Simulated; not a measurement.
# Cr4V2Ge4, PBE: a self-consistent calculation at fixed positions

Program: an electronic-structure code (development build), plane waves with its own PAW datasets. The cell is a known structure type with other elements put in, at an estimated volume. It was generated, and needn't be a real material.

## Input

Lengths are in Å, energies in eV and positions fractional. Keys for the starting density, mixing and convergence are left out.

```yaml
crystal:
  lattice:
    - [3.209817, 0.0, 0.0]
    - [1.604908, -5.220732, 0.0]
    - [0.0, 0.0, -7.871586]
  atoms:
    - { symbol: Cr, position: [0.142, 0.716, 0.931] }
    - { symbol: Cr, position: [0.858, 0.284, 0.431] }
    - { symbol: Cr, position: [0.858, 0.284, 0.069] }
    - { symbol: Cr, position: [0.142, 0.716, 0.569] }
    - { symbol: V, position: [0.406, 0.188, 0.75] }
    - { symbol: V, position: [0.594, 0.812, 0.25] }
    - { symbol: Ge, position: [0.755, 0.49, 0.75] }
    - { symbol: Ge, position: [0.245, 0.51, 0.25] }
    - { symbol: Ge, position: [0.5, 0.0, 0.0] }
    - { symbol: Ge, position: [0.5, 0.0, 0.5] }
kpoints:
  mp_grid: { grid: [6, 4, 3], shift: [0.0, 0.0, 0.5] }
magnetization:
  spin_polarized: false
scf:
  occupations: { method: fermi_dirac, width: 0.1349 }
  lower_state_search: "off"
hamiltonian:
  pseudopotentials: { kind: paw }
  xc: pbe
basis:
  ecutwfc: 420
```

## Result

- Free energy: -36509.5188 eV per cell, -3650.9519 eV per atom (its zero depends on the PAW datasets)
- Energy extrapolated to zero smearing: -36509.1698 eV per cell
- Valence electrons: 138
- k-points at the start of the run: 28
- Spin: not polarised

Electrons near each atom are the smooth valence density's integral over a sphere (radii in Å: Cr 1.40, V 1.40, Ge 1.40). The spheres may overlap, only waves up to 11 Å⁻¹ are summed, and the values aren't ionic charges.

| Atom | Electrons |
|---|---|
| Cr 1 | 13.76 |
| Cr 2 | 13.76 |
| Cr 3 | 13.76 |
| Cr 4 | 13.76 |
| V 5 | 12.85 |
| V 6 | 12.85 |
| Ge 7 | 13.79 |
| Ge 8 | 13.79 |
| Ge 9 | 14.24 |
| Ge 10 | 14.24 |

Long-wave Fourier components of the smooth valence density, as its integral over the cell times exp(-iG·r), in electrons:

| h k l | d, Å | Re | Im |
|---|---|---|---|
| 0 1 0 | 5.221 | -1.76 | 0.00 |
| 0 1 1 | 4.351 | 1.91 | 0.00 |
| 0 1 -1 | 4.351 | -1.91 | 0.00 |
| 0 0 2 | 3.936 | 8.52 | 0.00 |
| 0 1 2 | 3.143 | 27.9 | 0.00 |
| 0 1 -2 | 3.143 | 27.9 | 0.00 |
| 1 0 0 | 3.068 | -9.23 | 0.00 |
| 1 1 0 | 3.068 | -9.23 | 0.00 |
| 1 0 1 | 2.859 | 2.09 | 0.00 |
| 1 0 -1 | 2.859 | -2.09 | 0.00 |
| 1 1 1 | 2.859 | -2.09 | 0.00 |
| 1 1 -1 | 2.859 | 2.09 | 0.00 |
| 0 2 0 | 2.610 | -6.22 | 0.00 |
| 0 2 1 | 2.478 | 13.4 | 0.00 |

This state isn't known to be the ground state.
